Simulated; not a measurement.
# GeCsI3, a composed functional: a self-consistent calculation at fixed positions

Program: an electronic-structure code (development build), plane waves with its own PAW datasets. The cell is a known structure type with other elements put in, at an estimated volume, with no exact symmetry. It was generated, and needn't be a real material.

## Input

Lengths are in Å, energies in eV and positions fractional. Keys for the starting density, mixing and convergence are left out.

```yaml
crystal:
  lattice:
    - [6.14806332, 0.11656994, 0.04480036]
    - [0.11656994, 6.32099358, -0.05047386]
    - [0.04480036, -0.05047386, 6.18212743]
  atoms:
    - { symbol: Ge, position: [0.057154, 0.979082, 0.012289] }
    - { symbol: Cs, position: [0.496334, 0.529847, 0.482506] }
    - { symbol: I, position: [0.505372, 0.017372, 0.003245] }
    - { symbol: I, position: [0.000689, 0.587798, 0.025996] }
    - { symbol: I, position: [0.100503, 0.977964, 0.482945] }
kpoints:
  mp_grid: { grid: [3, 3, 3], shift: [0.0, 0.5, 0.5] }
magnetization:
  spin_polarized: false
scf:
  occupations: { method: cold, width: 0.0927 }
  lower_state_search: "off"
hamiltonian:
  pseudopotentials: { kind: paw }
  xc: { exchange: { slater: 0.82, pbe: 0.18 }, correlation: pbe }
basis:
  ecutwfc: 420
```

## Result

- Free energy: -31689.4535 eV per cell, -6337.8907 eV per atom (its zero depends on the PAW datasets)
- Energy extrapolated to zero smearing: -31689.4535 eV per cell
- Valence electrons: 74
- k-points at the start of the run: 14
- Spin: not polarised

Electrons near each atom are the smooth valence density's integral over a sphere (radii in Å: Ge 1.40, Cs 1.40, I 1.40). The spheres may overlap, only waves up to 11 Å⁻¹ are summed, and the values aren't ionic charges.

| Atom | Electrons |
|---|---|
| Ge 1 | 12.60 |
| Cs 2 | 6.66 |
| I 3 | 15.03 |
| I 4 | 15.11 |
| I 5 | 15.05 |

Long-wave Fourier components of the smooth valence density, as its integral over the cell times exp(-iG·r), in electrons:

| h k l | d, Å | Re | Im |
|---|---|---|---|
| 0 1 0 | 6.317 | 22.8 | 11.1 |
| 0 0 1 | 6.181 | 20.5 | -5.98 |
| 1 0 0 | 6.144 | 17.0 | -12.9 |
| 1 1 0 | 4.490 | 3.60 | -0.81 |
| 0 1 -1 | 4.455 | 3.82 | 4.20 |
| 1 0 1 | 4.391 | 3.80 | 1.00 |
| 0 1 1 | 4.382 | 6.80 | 3.88 |
| 1 0 -1 | 4.325 | 6.07 | 7.38 |
| 1 -1 0 | 4.324 | 0.21 | -20.9 |
| 1 1 -1 | 3.634 | -25.6 | 12.1 |
| 1 1 1 | 3.631 | -25.2 | 11.1 |
| 1 -1 1 | 3.580 | -26.4 | -4.71 |
| 1 -1 -1 | 3.507 | -21.6 | -4.28 |
| 0 2 0 | 3.159 | 37.6 | -7.58 |

This state isn't known to be the ground state.
